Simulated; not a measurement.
# Bi4Si2S8, r2SCAN: a self-consistent calculation at fixed positions

Program: an electronic-structure code (development build), plane waves with its own PAW datasets. The cell is a known structure type with other elements put in, at an estimated volume. It was generated, and needn't be a real material.

## Input

Lengths are in Å, energies in eV and positions fractional. Keys for the starting density, mixing and convergence are left out.

```yaml
crystal:
  lattice:
    - [6.559026, 0.0, 0.0]
    - [0.0, 6.589634, 0.0]
    - [-2.515712, 0.0, 7.6561]
  atoms:
    - { symbol: Bi, position: [0.7681, 0.25, 0.5681] }
    - { symbol: Bi, position: [0.2319, 0.75, 0.4319] }
    - { symbol: Bi, position: [0.7182, 0.25, 0.0516] }
    - { symbol: Bi, position: [0.2818, 0.75, 0.9484] }
    - { symbol: Si, position: [0.2738, 0.75, 0.2008] }
    - { symbol: Si, position: [0.7262, 0.25, 0.7992] }
    - { symbol: S, position: [0.0996, 0.25, 0.9245] }
    - { symbol: S, position: [0.9004, 0.75, 0.0755] }
    - { symbol: S, position: [0.4949, 0.9961, 0.261] }
    - { symbol: S, position: [0.5051, 0.4961, 0.739] }
    - { symbol: S, position: [0.5051, 0.0039, 0.739] }
    - { symbol: S, position: [0.4949, 0.5039, 0.261] }
    - { symbol: S, position: [0.0789, 0.25, 0.3734] }
    - { symbol: S, position: [0.9211, 0.75, 0.6266] }
kpoints:
  mp_grid: { grid: [3, 3, 3], shift: [0.5, 0.5, 0.0] }
magnetization:
  spin_polarized: false
scf:
  occupations: { method: gaussian, width: 0.0536 }
  lower_state_search: "off"
hamiltonian:
  pseudopotentials: { kind: paw }
  xc: r2scan
basis:
  ecutwfc: 500
```

## Result

- Free energy: -58150.2026 eV per cell, -4153.5859 eV per atom (its zero depends on the PAW datasets)
- Energy extrapolated to zero smearing: -58150.1963 eV per cell
- Valence electrons: 116
- k-points at the start of the run: 10
- Spin: not polarised

Electrons near each atom are the smooth valence density's integral over a sphere (radii in Å: Bi 1.40, Si 1.40, S 1.32). The spheres may overlap, only waves up to 11 Å⁻¹ are summed, and the values aren't ionic charges.

| Atom | Electrons |
|---|---|
| Bi 1 | 13.06 |
| Bi 2 | 13.06 |
| Bi 3 | 12.99 |
| Bi 4 | 12.99 |
| Si 5 | 5.63 |
| Si 6 | 5.63 |
| S 7 | 5.17 |
| S 8 | 5.17 |
| S 9 | 5.35 |
| S 10 | 5.35 |
| S 11 | 5.35 |
| S 12 | 5.35 |
| S 13 | 5.02 |
| S 14 | 5.02 |

Long-wave Fourier components of the smooth valence density, as its integral over the cell times exp(-iG·r), in electrons:

| h k l | d, Å | Re | Im |
|---|---|---|---|
| 0 0 1 | 7.656 | 3.46 | 0.00 |
| 1 0 0 | 6.231 | -5.96 | 0.00 |
| 1 0 -1 | 5.800 | 4.06 | 0.00 |
| 0 1 1 | 4.994 | 5.07 | 0.00 |
| 0 1 -1 | 4.994 | -5.07 | 0.00 |
| 1 1 0 | 4.528 | 38.1 | 0.00 |
| 1 -1 0 | 4.528 | -38.1 | 0.00 |
| 1 1 -1 | 4.354 | 1.24 | 0.00 |
| 1 -1 -1 | 4.354 | -1.24 | 0.00 |
| 1 0 1 | 4.229 | -11.4 | 0.00 |
| 1 0 -2 | 3.840 | -14.1 | 0.00 |
| 0 0 2 | 3.828 | 14.6 | 0.00 |
| 1 1 1 | 3.559 | -0.34 | 0.00 |
| 1 -1 1 | 3.559 | 0.34 | 0.00 |

This state isn't known to be the ground state.
